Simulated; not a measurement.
# Au2Pd2Rb2, a composed functional: a self-consistent calculation at fixed positions

Program: an electronic-structure code (development build), plane waves with its own PAW datasets. The cell is a known structure type with other elements put in, at an estimated volume. It was generated, and needn't be a real material.

## Input

Lengths are in Å, energies in eV and positions fractional. Keys for the starting density, mixing and convergence are left out.

```yaml
crystal:
  lattice:
    - [5.567868, 0.0, 0.0]
    - [0.0, 4.763079, 0.0]
    - [0.0, 0.0, 6.758169]
  atoms:
    - { symbol: Au, position: [0.25, 0.0, 0.2965] }
    - { symbol: Au, position: [0.75, 0.0, 0.7035] }
    - { symbol: Pd, position: [0.0, 0.0, 0.0] }
    - { symbol: Pd, position: [0.5, 0.0, 0.0] }
    - { symbol: Rb, position: [0.25, 0.5, 0.7073] }
    - { symbol: Rb, position: [0.75, 0.5, 0.2927] }
kpoints:
  mp_grid: { grid: [3, 4, 3], shift: [0.0, 0.5, 0.0] }
magnetization:
  spin_polarized: false
scf:
  occupations: { method: fermi_dirac }
  lower_state_search: "off"
hamiltonian:
  pseudopotentials: { kind: paw }
  xc:
    exchange: { pbe: { weight: 1.0, kappa: 0.602, mu: 0.2726 } }
    correlation: { pbe: { weight: 1.0, beta: 0.056 } }
basis:
  ecutwfc: 420
```

## Result

- Free energy: -47060.2702 eV per cell, -7843.3784 eV per atom (its zero depends on the PAW datasets)
- Energy extrapolated to zero smearing: -47060.2344 eV per cell
- Valence electrons: 92
- k-points at the start of the run: 8
- Spin: not polarised

Electrons near each atom are the smooth valence density's integral over a sphere (radii in Å: Au 1.40, Pd 1.40, Rb 1.40). The spheres may overlap, only waves up to 11 Å⁻¹ are summed, and the values aren't ionic charges.

| Atom | Electrons |
|---|---|
| Au 1 | 17.92 |
| Au 2 | 17.92 |
| Pd 3 | 17.40 |
| Pd 4 | 17.40 |
| Rb 5 | 7.47 |
| Rb 6 | 7.47 |

Long-wave Fourier components of the smooth valence density, as its integral over the cell times exp(-iG·r), in electrons:

| h k l | d, Å | Re | Im |
|---|---|---|---|
| 0 0 1 | 6.758 | 19.2 | 0.00 |
| 0 1 0 | 4.763 | 48.6 | 0.00 |
| 1 0 1 | 4.297 | -17.1 | 0.00 |
| 1 0 -1 | 4.297 | 17.1 | 0.00 |
| 0 1 1 | 3.893 | 22.3 | 0.00 |
| 0 1 -1 | 3.893 | 22.3 | 0.00 |
| 0 0 2 | 3.379 | -4.39 | 0.00 |
| 1 1 1 | 3.191 | -32.2 | 0.00 |
| 1 1 -1 | 3.191 | 32.2 | 0.00 |
| 1 -1 1 | 3.191 | -32.2 | 0.00 |
| 1 -1 -1 | 3.191 | 32.2 | 0.00 |
| 1 0 2 | 2.889 | 8.49 | 0.00 |
| 1 0 -2 | 2.889 | -8.49 | 0.00 |
| 2 0 0 | 2.784 | -7.46 | 0.00 |

This state isn't known to be the ground state.
